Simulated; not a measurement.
# YbAs2Rh2, a composed functional: a self-consistent calculation at fixed positions

Program: an electronic-structure code (development build), plane waves with its own PAW datasets. The cell is a known structure type with other elements put in, then strained and with its atoms displaced. It was generated, and needn't be a real material.

## Input

Lengths are in Å, energies in eV and positions fractional. Keys for the starting density, mixing and convergence are left out.

```yaml
crystal:
  lattice:
    - [-0.049046, 4.222134, 0.009334]
    - [4.220077, -0.049046, -0.0086]
    - [2.096212, 2.074933, -5.200611]
  atoms:
    - { symbol: Yb, position: [0.981781, 0.975768, 0.010486] }
    - { symbol: As, position: [0.38447, 0.338951, 0.233836] }
    - { symbol: As, position: [0.603938, 0.637176, 0.75005] }
    - { symbol: Rh, position: [0.750253, 0.237845, 0.514351] }
    - { symbol: Rh, position: [0.248404, 0.739069, 0.520228] }
kpoints:
  mp_grid: { grid: [5, 5, 4], shift: [0.5, 0.0, 0.0] }
magnetization:
  spin_polarized: false
scf:
  occupations: { method: fermi_dirac }
  lower_state_search: "off"
hamiltonian:
  pseudopotentials: { kind: paw }
  xc:
    exchange: { pbe: { weight: 1.0, kappa: 0.567, mu: 0.1967 } }
    correlation: pbesol
basis:
  ecutwfc: 420
```

## Result

- Free energy: -36248.0279 eV per cell, -7249.6056 eV per atom (its zero depends on the PAW datasets)
- Energy extrapolated to zero smearing: -36247.9318 eV per cell
- Valence electrons: 88
- k-points at the start of the run: 51
- Spin: not polarised

Electrons near each atom are the smooth valence density's integral over a sphere (radii in Å: Yb 1.40, As 1.40, Rh 1.40). The spheres may overlap, only waves up to 11 Å⁻¹ are summed, and the values aren't ionic charges.

| Atom | Electrons |
|---|---|
| Yb 1 | 22.00 |
| As 2 | 14.30 |
| As 3 | 14.53 |
| Rh 4 | 16.38 |
| Rh 5 | 16.42 |

Long-wave Fourier components of the smooth valence density, as its integral over the cell times exp(-iG·r), in electrons:

| h k l | d, Å | Re | Im |
|---|---|---|---|
| 0 0 1 | 5.201 | -6.81 | 1.84 |
| 1 0 0 | 3.917 | 0.86 | 1.48 |
| 0 1 1 | 3.915 | -1.14 | -0.77 |
| 1 0 1 | 3.905 | 3.45 | -0.46 |
| 0 1 0 | 3.904 | 4.92 | 1.80 |
| 1 -1 0 | 3.019 | 14.4 | 0.11 |
| 1 1 1 | 2.950 | 14.2 | 7.14 |
| 1 0 -1 | 2.685 | 25.6 | 2.53 |
| 0 1 2 | 2.684 | 25.3 | 1.85 |
| 1 0 2 | 2.674 | 27.5 | 1.66 |
| 0 1 -1 | 2.674 | 29.5 | 3.68 |
| 1 -1 -1 | 2.618 | 39.2 | 0.70 |
| 1 -1 1 | 2.604 | 29.9 | -4.93 |
| 0 0 2 | 2.600 | 15.0 | -7.88 |

This state isn't known to be the ground state.
